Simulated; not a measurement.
# Cs2SbAgS6, r2SCAN: a self-consistent calculation at fixed positions

Program: an electronic-structure code (development build), plane waves with its own PAW datasets. The cell is a known structure type with other elements put in, then strained and with its atoms displaced. It was generated, and needn't be a real material.

## Input

Lengths are in Å, energies in eV and positions fractional. Keys for the starting density, mixing and convergence are left out.

```yaml
crystal:
  lattice:
    - [0.110906, 5.155178, 5.222066]
    - [5.012084, -0.065278, 5.39825]
    - [4.913175, 5.232453, 0.033631]
  atoms:
    - { symbol: Cs, position: [0.254266, 0.275318, 0.242085] }
    - { symbol: Cs, position: [0.740251, 0.746834, 0.775494] }
    - { symbol: Sb, position: [0.986907, 0.991208, 0.007067] }
    - { symbol: Ag, position: [0.49172, 0.515503, 0.493877] }
    - { symbol: S, position: [0.732332, 0.258787, 0.22731] }
    - { symbol: S, position: [0.243531, 0.733235, 0.251299] }
    - { symbol: S, position: [0.26627, 0.728072, 0.770007] }
    - { symbol: S, position: [0.731801, 0.26238, 0.760195] }
    - { symbol: S, position: [0.266909, 0.259737, 0.73177] }
    - { symbol: S, position: [0.741296, 0.759902, 0.252422] }
kpoints:
  mp_grid: { grid: [3, 3, 3], shift: [0.5, 0.0, 0.0] }
magnetization:
  spin_polarized: false
scf:
  occupations: { method: cold, width: 0.1367 }
  lower_state_search: "off"
hamiltonian:
  pseudopotentials: { kind: paw }
  xc: r2scan
basis:
  ecutwfc: 500
```

## Result

- Free energy: -30911.1341 eV per cell, -3091.1134 eV per atom (its zero depends on the PAW datasets)
- Energy extrapolated to zero smearing: -30911.1388 eV per cell
- Valence electrons: 88
- k-points at the start of the run: 14
- Spin: not polarised

Electrons near each atom are the smooth valence density's integral over a sphere (radii in Å: Cs 1.40, Sb 1.40, Ag 1.40, S 1.32). The spheres may overlap, only waves up to 11 Å⁻¹ are summed, and the values aren't ionic charges.

| Atom | Electrons |
|---|---|
| Cs 1 | 6.71 |
| Cs 2 | 6.70 |
| Sb 3 | 13.02 |
| Ag 4 | 18.05 |
| S 5 | 5.21 |
| S 6 | 5.14 |
| S 7 | 5.23 |
| S 8 | 5.11 |
| S 9 | 5.05 |
| S 10 | 5.19 |

Long-wave Fourier components of the smooth valence density, as its integral over the cell times exp(-iG·r), in electrons:

| h k l | d, Å | Re | Im |
|---|---|---|---|
| 0 1 0 | 6.056 | -7.20 | 2.39 |
| 1 1 1 | 5.963 | -1.82 | 1.40 |
| 0 0 1 | 5.899 | -1.91 | -1.34 |
| 1 0 0 | 5.789 | -6.98 | 0.13 |
| 1 1 0 | 5.288 | 25.3 | 3.64 |
| 1 0 1 | 5.225 | 25.0 | 2.33 |
| 0 1 1 | 4.904 | 25.0 | -0.14 |
| 0 1 -1 | 3.768 | 25.6 | -0.37 |
| 1 2 1 | 3.672 | 25.2 | -0.93 |
| 2 1 1 | 3.667 | 25.2 | 1.59 |
| 1 1 2 | 3.582 | 25.4 | -0.83 |
| 1 -1 0 | 3.570 | 25.1 | 3.12 |
| 1 0 -1 | 3.524 | 24.7 | 3.29 |
| 1 2 0 | 3.224 | -3.34 | 3.24 |

This state isn't known to be the ground state.
